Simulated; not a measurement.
# Nb5Sr2O9Li, PBE +U: a self-consistent calculation at fixed positions

Program: an electronic-structure code (development build), plane waves with its own PAW datasets. The cell is a crystal's, with a point defect. It was generated, and needn't be a real material.

## Input

Lengths are in Å, energies in eV and positions fractional. Keys for the starting density, mixing and convergence are left out.

```yaml
crystal:
  lattice:
    - [4.224361, 0.006422, -0.017103]
    - [0.006422, 4.251228, 0.015723]
    - [-0.049732, 0.045721, 12.26035]
  atoms:
    - { symbol: Nb, position: [0.995563, 0.494973, 0.502185], spin: 1.0 }
    - { symbol: Nb, position: [0.497617, 0.011175, 0.503489], spin: -1.0 }
    - { symbol: Nb, position: [0.499936, 0.499304, 0.328585], spin: -1.0 }
    - { symbol: Nb, position: [0.501928, 0.511304, 0.67496], spin: -1.0 }
    - { symbol: Nb, position: [0.506639, 0.50107, 0.999457], spin: 1.0 }
    - { symbol: Sr, position: [0.005359, 0.994692, 0.169005] }
    - { symbol: Sr, position: [0.001495, 0.010789, 0.832891] }
    - { symbol: O, position: [0.507347, 0.003229, 0.005403] }
    - { symbol: O, position: [6.4e-05, 0.506006, 0.998603] }
    - { symbol: O, position: [0.488999, 0.510695, 0.16736] }
    - { symbol: O, position: [0.497627, 0.508636, 0.832952] }
    - { symbol: O, position: [0.5014, 0.001982, 0.333345] }
    - { symbol: O, position: [0.993437, 0.516182, 0.329613] }
    - { symbol: O, position: [0.503844, 0.005901, 0.672492] }
    - { symbol: O, position: [0.003542, 0.501376, 0.669856] }
    - { symbol: O, position: [0.994152, 0.999162, 0.497418] }
    - { symbol: Li, position: [0.880126, 0.101891, 0.363017] }
kpoints:
  mp_grid: { grid: [4, 4, 2], shift: [0.5, 0.0, 0.0] }
magnetization:
  spin_polarized: true
scf:
  occupations: { method: fermi_dirac }
hamiltonian:
  pseudopotentials: { kind: paw }
  xc: pbe
  hubbard:
    sites: [{ species: Nb, l: d, u_eff: 2.04 }]
    projectors: all-electron-ortho-atomic
total_charge: -1
basis:
  ecutwfc: 420
```

## Result

- Free energy: -35151.6193 eV per cell, -2067.7423 eV per atom (its zero depends on the PAW datasets)
- Energy extrapolated to zero smearing: -35151.5538 eV per cell
- Valence electrons: 143
- k-points at the start of the run: 16
- Spin: collinear
- Total spin moment of the cell: about 0.2 μB

Electrons near each atom are the smooth valence density's integral over a sphere (radii in Å: Nb 1.40, Sr 1.40, O 0.95, Li 1.40). The spheres may overlap, only waves up to 11 Å⁻¹ are summed, and the values aren't ionic charges. The spin moments are the program's own, from other spheres that don't overlap.

| Atom | Electrons | Spin moment, μB |
|---|---|---|
| Nb 1 | 11.82 | 0.07 |
| Nb 2 | 11.84 | 0.06 |
| Nb 3 | 11.93 | -0.46 |
| Nb 4 | 11.83 | -0.10 |
| Nb 5 | 11.69 | 0.64 |
| Sr 6 | 8.01 | 0.00 |
| Sr 7 | 7.98 | 0.01 |
| O 8 | 5.68 | -0.01 |
| O 9 | 5.69 | -0.04 |
| O 10 | 5.76 | 0.00 |
| O 11 | 5.78 | -0.01 |
| O 12 | 5.84 | -0.01 |
| O 13 | 5.81 | -0.03 |
| O 14 | 5.77 | 0.01 |
| O 15 | 5.78 | 0.01 |
| O 16 | 5.87 | -0.01 |
| Li 17 | 5.42 | -0.01 |

Long-wave Fourier components of the smooth valence density, as its integral over the cell times exp(-iG·r), in electrons:

| h k l | d, Å | Re | Im |
|---|---|---|---|
| 0 0 1 | 12.260 | -16.2 | -1.77 |
| 0 0 2 | 6.130 | 11.1 | 2.33 |
| 0 1 0 | 4.251 | -18.4 | -0.80 |
| 1 0 0 | 4.224 | -18.6 | 2.17 |
| 0 0 3 | 4.087 | 13.4 | -1.65 |
| 0 1 1 | 4.026 | -6.06 | 0.15 |
| 0 1 -1 | 4.007 | -5.15 | 3.28 |
| 1 0 -1 | 4.004 | -6.36 | 0.08 |
| 1 0 1 | 3.984 | -4.53 | -2.54 |
| 0 1 2 | 3.506 | 6.58 | 0.04 |
| 1 0 -2 | 3.492 | 6.67 | -0.96 |
| 0 1 -2 | 3.481 | 3.07 | -2.35 |
| 1 0 2 | 3.465 | 2.89 | 2.49 |
| 0 0 4 | 3.065 | 11.3 | -1.08 |

This state isn't known to be the ground state.
